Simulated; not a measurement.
# Dy2S4Rb2, PBE: a self-consistent calculation at fixed positions

Program: an electronic-structure code (development build), plane waves with its own PAW datasets. The cell is strained, with displaced atoms. It was generated, and needn't be a real material.

## Input

Lengths are in Å, energies in eV and positions fractional. Keys for the starting density, mixing and convergence are left out.

```yaml
crystal:
  lattice:
    - [6.140282, 3.74399, -0.010044]
    - [-1.893374, 3.478315, -0.021558]
    - [-0.065877, -2.403682, 7.301692]
  atoms:
    - { symbol: Dy, position: [0.229292, 0.77828, 0.49525], spin: 5.0 }
    - { symbol: Dy, position: [0.739049, 0.247152, 0.500593], spin: -5.0 }
    - { symbol: S, position: [0.151835, 0.382282, 0.702008] }
    - { symbol: S, position: [0.632506, 0.828292, 0.68667] }
    - { symbol: S, position: [0.377442, 0.140857, 0.309241] }
    - { symbol: S, position: [0.861351, 0.620815, 0.331749] }
    - { symbol: Rb, position: [0.986053, 0.967277, 0.987023] }
    - { symbol: Rb, position: [0.508591, 0.511344, 0.026385] }
kpoints:
  mp_grid: { grid: [3, 5, 3], shift: [0.0, 0.0, 0.0] }
magnetization:
  spin_polarized: true
scf:
  occupations: { method: cold, width: 0.0655 }
hamiltonian:
  pseudopotentials: { kind: paw }
  xc: pbe
basis:
  ecutwfc: 420
```

## Result

- Free energy: -31366.8382 eV per cell, -3920.8548 eV per atom (its zero depends on the PAW datasets)
- Energy extrapolated to zero smearing: -31366.8403 eV per cell
- Valence electrons: 82
- k-points at the start of the run: 23
- Spin: collinear
- Total spin moment of the cell: about 0.0 μB

Electrons near each atom are the smooth valence density's integral over a sphere (radii in Å: Dy 1.40, S 1.32, Rb 1.40). The spheres may overlap, only waves up to 11 Å⁻¹ are summed, and the values aren't ionic charges. The spin moments are the program's own, from other spheres that don't overlap.

| Atom | Electrons | Spin moment, μB |
|---|---|---|
| Dy 1 | 17.81 | 4.80 |
| Dy 2 | 17.92 | -4.79 |
| S 3 | 5.43 | 0.03 |
| S 4 | 5.45 | -0.03 |
| S 5 | 5.43 | 0.03 |
| S 6 | 5.50 | -0.03 |
| Rb 7 | 7.50 | 0.00 |
| Rb 8 | 7.51 | 0.00 |

Long-wave Fourier components of the smooth valence density, as the integral over the cell of the density times exp(-iG·r), in electrons:

| h k l | d, Å | Re | Im |
|---|---|---|---|
| 0 0 1 | 7.289 | -29.2 | -0.67 |
| 1 0 0 | 7.085 | 0.13 | 1.13 |
| 1 0 -1 | 5.558 | -0.83 | -1.81 |
| 1 0 1 | 4.708 | -0.80 | 1.65 |
| 0 1 -1 | 3.828 | -1.59 | 0.60 |
| 0 1 0 | 3.807 | 1.36 | 1.69 |
| 0 0 2 | 3.644 | 28.3 | 0.80 |
| 2 0 0 | 3.543 | -19.3 | -5.00 |
| 1 1 -1 | 3.499 | -12.5 | 1.35 |
| 1 0 -2 | 3.482 | 1.14 | -1.52 |
| 2 0 -1 | 3.415 | 25.2 | 6.14 |
| 1 1 0 | 3.356 | 23.5 | 1.20 |
| 1 -1 0 | 3.351 | -14.8 | -5.48 |
| 1 -1 1 | 3.250 | 23.1 | 5.70 |

This state isn't known to be the ground state. An open f shell has many self-consistent states, and a run often ends in a higher one.
